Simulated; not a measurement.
# HgLu, PBE: a self-consistent calculation at fixed positions

Program: an electronic-structure code (development build), plane waves with its own PAW datasets. The cell is strained, with displaced atoms. It was generated, and needn't be a real material.

## Input

Lengths are in Å, energies in eV and positions fractional. Keys for the starting density, mixing and convergence are left out.

```yaml
crystal:
  lattice:
    - [3.638839, 0.058834, -0.012954]
    - [0.058834, 3.622652, 0.030554]
    - [-0.012954, 0.030554, 3.703348]
  atoms:
    - { symbol: Hg, position: [0.96913, 0.988739, 0.979213] }
    - { symbol: Lu, position: [0.513111, 0.385905, 0.48369] }
kpoints:
  mp_grid: { grid: [5, 5, 5], shift: [0.5, 0.0, 0.0] }
magnetization:
  spin_polarized: false
scf:
  occupations: { method: fermi_dirac }
  lower_state_search: "off"
hamiltonian:
  pseudopotentials: { kind: paw }
  xc: pbe
basis:
  ecutwfc: 420
```

## Result

- Free energy: -28546.5530 eV per cell, -14273.2765 eV per atom (its zero depends on the PAW datasets)
- Energy extrapolated to zero smearing: -28546.5297 eV per cell
- Valence electrons: 45
- k-points at the start of the run: 63
- Spin: not polarised

Electrons near each atom are the smooth valence density's integral over a sphere (radii in Å: Hg 1.40, Lu 1.40). The spheres may overlap, only waves up to 11 Å⁻¹ are summed, and the values aren't ionic charges.

| Atom | Electrons |
|---|---|
| Hg 1 | 18.72 |
| Lu 2 | 22.82 |

Long-wave Fourier components of the smooth valence density, as its integral over the cell times exp(-iG·r), in electrons:

| h k l | d, Å | Re | Im |
|---|---|---|---|
| 0 0 1 | 3.703 | -4.56 | -0.05 |
| 1 0 0 | 3.637 | -4.76 | 4.35 |
| 0 1 0 | 3.621 | 0.11 | -11.4 |
| 0 1 1 | 2.611 | 21.4 | 13.6 |
| 1 1 0 | 2.609 | 23.2 | 12.1 |
| 1 0 -1 | 2.605 | 26.2 | -2.18 |
| 1 0 1 | 2.585 | 25.8 | 3.77 |
| 0 1 -1 | 2.567 | 23.4 | 8.27 |
| 1 -1 0 | 2.525 | 21.1 | -9.65 |
| 1 1 1 | 2.139 | -2.15 | -5.78 |
| 1 1 -1 | 2.126 | -3.21 | -5.67 |
| 1 -1 -1 | 2.103 | 0.04 | 10.4 |
| 1 -1 1 | 2.070 | -2.21 | 10.4 |
| 0 0 2 | 1.851 | 17.8 | 4.10 |

This state isn't known to be the ground state.
